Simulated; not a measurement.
# SnTlCl3, a composed functional with spin-orbit coupling: a self-consistent calculation at fixed positions

Program: an electronic-structure code (development build), plane waves with its own PAW datasets. The cell is a known structure type with other elements put in, at an estimated volume. It was generated, and needn't be a real material.

## Input

Lengths are in Å, energies in eV and positions fractional. Keys for the starting density, mixing and convergence are left out.

```yaml
crystal:
  lattice:
    - [5.257053, 0.0, 0.0]
    - [0.0, 5.257053, 0.0]
    - [0.0, 0.0, 5.257053]
  atoms:
    - { symbol: Sn, position: [0.5, 0.5, 0.5] }
    - { symbol: Tl, position: [0.0, 0.0, 0.0] }
    - { symbol: Cl, position: [0.5, 0.5, 0.0] }
    - { symbol: Cl, position: [0.0, 0.5, 0.5] }
    - { symbol: Cl, position: [0.5, 0.0, 0.5] }
kpoints:
  mp_grid: { grid: [2, 2, 2], shift: [0, 0, 0] }
magnetization:
  noncollinear: true
  spin_orbit: true
scf:
  occupations: { method: fermi_dirac, width: 0.0358 }
hamiltonian:
  pseudopotentials: { kind: paw_fr }
  xc:
    exchange: pbe
    correlation: pbe
    exx: { coeff: 0.277, omega: 0.232 }
basis:
  ecutwfc: 420
```

## Result

The hybrid ran on the mesh above. Its free energy and density were then corrected to a 4×4×4 mesh, by adding the change that a PBE run showed between the two meshes.

- Free energy: -20725.2814 eV per cell, -4145.0563 eV per atom (its zero depends on the PAW datasets)
- Valence electrons: 48
- k-points at the start of the run: 4
- Spin: spinor wavefunctions, with every site's spin moment under 0.01 μB

Electrons near each atom are the smooth valence density's integral over a sphere (radii in Å: Sn 1.40, Tl 1.40, Cl 1.28). The spheres may overlap, only waves up to 11 Å⁻¹ are summed, and the values aren't ionic charges.

| Atom | Electrons |
|---|---|
| Sn 1 | 12.17 |
| Tl 2 | 11.04 |
| Cl 3 | 6.26 |
| Cl 4 | 6.26 |
| Cl 5 | 6.26 |

Long-wave Fourier components of the smooth valence density, as its integral over the cell times exp(-iG·r), in electrons:

| h k l | d, Å | Re | Im |
|---|---|---|---|
| 0 0 1 | 5.257 | -6.79 | 0.00 |
| 0 1 0 | 5.257 | -6.79 | 0.00 |
| 1 0 0 | 5.257 | -6.79 | 0.00 |
| 0 1 1 | 3.717 | 13.2 | 0.00 |
| 0 1 -1 | 3.717 | 13.2 | 0.00 |
| 1 0 1 | 3.717 | 13.2 | 0.00 |
| 1 0 -1 | 3.717 | 13.2 | 0.00 |
| 1 1 0 | 3.717 | 13.2 | 0.00 |
| 1 -1 0 | 3.717 | 13.2 | 0.00 |
| 1 1 1 | 3.035 | 9.56 | 0.00 |
| 1 1 -1 | 3.035 | 9.56 | 0.00 |
| 1 -1 1 | 3.035 | 9.56 | 0.00 |
| 1 -1 -1 | 3.035 | 9.56 | 0.00 |
| 0 0 2 | 2.628 | 21.7 | 0.00 |

This state isn't known to be the ground state.
